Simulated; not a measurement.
# O4Cl2Cd2Bi2, r2SCAN: a self-consistent calculation at fixed positions

Program: an electronic-structure code (development build), plane waves with its own PAW datasets. The cell is strained, with displaced atoms. It was generated, and needn't be a real material.

## Input

Lengths are in Å, energies in eV and positions fractional. Keys for the starting density, mixing and convergence are left out.

```yaml
crystal:
  lattice:
    - [7.434601, -0.070611, 0.076321]
    - [-0.038524, 4.006805, -0.047485]
    - [-1.12689, -0.056833, 5.72696]
  atoms:
    - { symbol: O, position: [0.869763, 0.277104, 0.505767] }
    - { symbol: O, position: [0.148341, 0.778366, 0.483657] }
    - { symbol: O, position: [0.410005, 0.226569, 0.548628] }
    - { symbol: O, position: [0.592422, 0.770164, 0.44361] }
    - { symbol: Cl, position: [0.807309, 0.730292, 0.041348] }
    - { symbol: Cl, position: [0.194583, 0.246689, 0.97582] }
    - { symbol: Cd, position: [0.926719, 0.772752, 0.683518] }
    - { symbol: Cd, position: [0.097707, 0.234305, 0.314577] }
    - { symbol: Bi, position: [0.580099, 0.200975, 0.298085] }
    - { symbol: Bi, position: [0.422589, 0.780195, 0.700591] }
kpoints:
  mp_grid: { grid: [3, 5, 3], shift: [0.0, 0.5, 0.0] }
magnetization:
  spin_polarized: false
scf:
  occupations: { method: cold, width: 0.0904 }
  lower_state_search: "off"
hamiltonian:
  pseudopotentials: { kind: paw }
  xc: r2scan
basis:
  ecutwfc: 500
```

## Result

- Free energy: -45801.2081 eV per cell, -4580.1208 eV per atom (its zero depends on the PAW datasets)
- Energy extrapolated to zero smearing: -45801.2081 eV per cell
- Valence electrons: 108
- k-points at the start of the run: 23
- Spin: not polarised

Electrons near each atom are the smooth valence density's integral over a sphere (radii in Å: O 0.95, Cl 1.28, Cd 1.40, Bi 1.40). The spheres may overlap, only waves up to 11 Å⁻¹ are summed, and the values aren't ionic charges.

| Atom | Electrons |
|---|---|
| O 1 | 5.66 |
| O 2 | 5.71 |
| O 3 | 5.83 |
| O 4 | 5.85 |
| Cl 5 | 6.28 |
| Cl 6 | 6.37 |
| Cd 7 | 18.73 |
| Cd 8 | 18.93 |
| Bi 9 | 13.02 |
| Bi 10 | 12.94 |

Long-wave Fourier components of the smooth valence density, as its integral over the cell times exp(-iG·r), in electrons:

| h k l | d, Å | Re | Im |
|---|---|---|---|
| 1 0 0 | 7.308 | 10.7 | -2.57 |
| 0 0 1 | 5.737 | -31.8 | -1.39 |
| 1 0 -1 | 4.978 | 1.85 | 0.17 |
| 1 0 1 | 4.158 | -3.12 | 1.81 |
| 0 1 0 | 4.005 | 9.56 | 0.17 |
| 2 0 0 | 3.654 | 20.0 | -2.13 |
| 1 -1 0 | 3.547 | 10.3 | -1.76 |
| 1 1 0 | 3.479 | -14.4 | -0.92 |
| 2 0 -1 | 3.375 | 23.1 | -3.68 |
| 0 1 -1 | 3.321 | 32.4 | 0.04 |
| 0 1 1 | 3.249 | -40.4 | -0.62 |
| 1 1 -1 | 3.127 | 4.50 | -2.75 |
| 1 -1 -1 | 3.114 | -3.54 | 1.29 |
| 1 -1 1 | 2.929 | 15.9 | 0.11 |

This state isn't known to be the ground state.
